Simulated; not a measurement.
# Co2C4N4S4, PBE with on-site exact exchange: a self-consistent calculation at fixed positions

Program: an electronic-structure code (development build), plane waves with its own PAW datasets. The cell is a known structure type with other elements put in, at an estimated volume. It was generated, and needn't be a real material.

## Input

Lengths are in Å, energies in eV and positions fractional. Keys for the starting density, mixing and convergence are left out.

```yaml
crystal:
  lattice:
    - [1.60898657, 3.76219395, -5.98891519]
    - [5.3436821, -1.88109647, 0.0]
    - [-1.60898657, 3.76219395, 5.98891519]
  atoms:
    - { symbol: Co, position: [0.0, 0.0, 0.0], spin: 3.0 }
    - { symbol: Co, position: [0.5, 0.0, 0.5], spin: -3.0 }
    - { symbol: C, position: [0.268305, 0.51722, 0.490305] }
    - { symbol: C, position: [0.768305, 0.51722, 0.990305] }
    - { symbol: C, position: [0.231695, 0.48278, 0.009695] }
    - { symbol: C, position: [0.731695, 0.48278, 0.509695] }
    - { symbol: "N", position: [0.341525, 0.71926, 0.518105] }
    - { symbol: "N", position: [0.841525, 0.71926, 0.018105] }
    - { symbol: "N", position: [0.158475, 0.28074, 0.981895] }
    - { symbol: "N", position: [0.658475, 0.28074, 0.481895] }
    - { symbol: S, position: [0.17175, 0.2206, 0.43855] }
    - { symbol: S, position: [0.67175, 0.2206, 0.93855] }
    - { symbol: S, position: [0.32825, 0.7794, 0.06145] }
    - { symbol: S, position: [0.82825, 0.7794, 0.56145] }
kpoints:
  mp_grid: { grid: [3, 4, 3], shift: [0.0, 0.5, 0.5] }
magnetization:
  spin_polarized: true
scf:
  occupations: { method: fermi_dirac, width: 0.1233 }
hamiltonian:
  pseudopotentials: { kind: paw }
  xc: pbe
  hubbard:
    projectors: all-electron-ortho-atomic
    sites: [{ species: Co, l: d, exx: { coeff: 0.25 } }]
basis:
  ecutwfc: 420
```

## Result

- Free energy: -16379.1656 eV per cell, -1169.9404 eV per atom (its zero depends on the PAW datasets)
- Energy extrapolated to zero smearing: -16379.1656 eV per cell
- Valence electrons: 94
- k-points at the start of the run: 18
- Spin: collinear
- Total spin moment of the cell: about 0.0 μB

Electrons near each atom are the smooth valence density's integral over a sphere (radii in Å: Co 1.39, C 1.06, N 1.02, S 1.32). The spheres may overlap, only waves up to 11 Å⁻¹ are summed, and the values aren't ionic charges. The spin moments are the program's own, from other spheres that don't overlap.

| Atom | Electrons | Spin moment, μB |
|---|---|---|
| Co 1 | 16.12 | 2.58 |
| Co 2 | 16.12 | -2.58 |
| C 3 | 4.73 | 0.00 |
| C 4 | 4.73 | 0.00 |
| C 5 | 4.73 | 0.00 |
| C 6 | 4.73 | 0.00 |
| N 7 | 5.30 | -0.01 |
| N 8 | 5.30 | 0.01 |
| N 9 | 5.30 | 0.01 |
| N 10 | 5.30 | -0.01 |
| S 11 | 5.63 | 0.00 |
| S 12 | 5.63 | 0.00 |
| S 13 | 5.63 | 0.00 |
| S 14 | 5.63 | 0.00 |

Long-wave Fourier components of the smooth valence density, as its integral over the cell times exp(-iG·r), in electrons:

| h k l | d, Å | Re | Im |
|---|---|---|---|
| 1 0 -1 | 5.989 | 39.2 | 0.00 |
| 0 1 0 | 5.161 | 17.1 | 0.00 |
| 1 1 -1 | 4.534 | 25.1 | 0.00 |
| 1 0 1 | 3.535 | 26.8 | 0.00 |
| 1 -1 1 | 3.535 | 26.8 | 0.00 |
| 1 -1 -1 | 3.487 | 24.8 | 0.00 |
| 2 0 0 | 3.170 | 4.29 | 0.00 |
| 0 1 -2 | 3.170 | 4.28 | 0.00 |
| 2 0 -2 | 2.994 | -1.38 | 0.00 |
| 2 1 -2 | 2.943 | 19.7 | 0.00 |
| 0 0 2 | 2.932 | 52.8 | 0.00 |
| 2 -1 0 | 2.932 | 52.8 | 0.00 |
| 1 2 -1 | 2.631 | 29.1 | 0.00 |
| 0 2 0 | 2.580 | 11.4 | 0.00 |

This state isn't known to be the ground state.
